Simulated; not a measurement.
# Na4S6, r2SCAN: a self-consistent calculation at fixed positions

Program: an electronic-structure code (development build), plane waves with its own PAW datasets. The cell is a known structure type with other elements put in, at an estimated volume. It was generated, and needn't be a real material.

## Input

Lengths are in Å, energies in eV and positions fractional. Keys for the starting density, mixing and convergence are left out.

```yaml
crystal:
  lattice:
    - [6.489879, 0.0, 0.0]
    - [-3.244939, 5.620407, 0.0]
    - [-3.244939, 1.873469, 5.793184]
  atoms:
    - { symbol: Na, position: [0.355, 0.645, 0.065] }
    - { symbol: Na, position: [0.145, 0.855, 0.435] }
    - { symbol: Na, position: [0.645, 0.355, 0.935] }
    - { symbol: Na, position: [0.855, 0.145, 0.565] }
    - { symbol: S, position: [0.56, 0.75, 0.75] }
    - { symbol: S, position: [0.25, 0.06, 0.75] }
    - { symbol: S, position: [0.94, 0.44, 0.75] }
    - { symbol: S, position: [0.44, 0.25, 0.25] }
    - { symbol: S, position: [0.75, 0.94, 0.25] }
    - { symbol: S, position: [0.06, 0.56, 0.25] }
kpoints:
  mp_grid: { grid: [4, 4, 3], shift: [0.0, 0.0, 0.5] }
magnetization:
  spin_polarized: false
scf:
  occupations: { method: fermi_dirac, width: 0.0296 }
  lower_state_search: "off"
hamiltonian:
  pseudopotentials: { kind: paw }
  xc: r2scan
basis:
  ecutwfc: 500
```

## Result

- Free energy: -11385.5567 eV per cell, -1138.5557 eV per atom (its zero depends on the PAW datasets)
- Energy extrapolated to zero smearing: -11385.5280 eV per cell
- Valence electrons: 72
- k-points at the start of the run: 17
- Spin: not polarised

Electrons near each atom are the smooth valence density's integral over a sphere (radii in Å: Na 1.40, S 1.32). The spheres may overlap, only waves up to 11 Å⁻¹ are summed, and the values aren't ionic charges.

| Atom | Electrons |
|---|---|
| Na 1 | 8.62 |
| Na 2 | 8.62 |
| Na 3 | 8.62 |
| Na 4 | 8.62 |
| S 5 | 5.00 |
| S 6 | 5.00 |
| S 7 | 5.00 |
| S 8 | 5.00 |
| S 9 | 5.00 |
| S 10 | 5.00 |

Long-wave Fourier components of the smooth valence density, as its integral over the cell times exp(-iG·r), in electrons:

| h k l | d, Å | Re | Im |
|---|---|---|---|
| 0 1 1 | 4.719 | -9.91 | 0.00 |
| 1 0 -1 | 4.719 | -9.91 | 0.00 |
| 1 -1 0 | 4.719 | -9.91 | 0.00 |
| 0 1 -1 | 3.438 | -22.9 | 0.00 |
| 1 -1 -2 | 3.438 | -22.9 | 0.00 |
| 1 0 1 | 3.438 | -22.9 | 0.00 |
| 2 -1 -1 | 3.245 | 19.0 | 0.00 |
| 1 1 0 | 3.245 | 19.0 | 0.00 |
| 1 -2 -1 | 3.245 | 19.0 | 0.00 |
| 0 0 2 | 2.897 | 3.53 | 0.00 |
| 1 1 -1 | 2.831 | -11.6 | 0.00 |
| 1 -2 0 | 2.831 | 11.6 | 0.00 |
| 1 -2 -2 | 2.831 | -11.6 | 0.00 |
| 2 -1 0 | 2.831 | -11.6 | 0.00 |

This state isn't known to be the ground state.
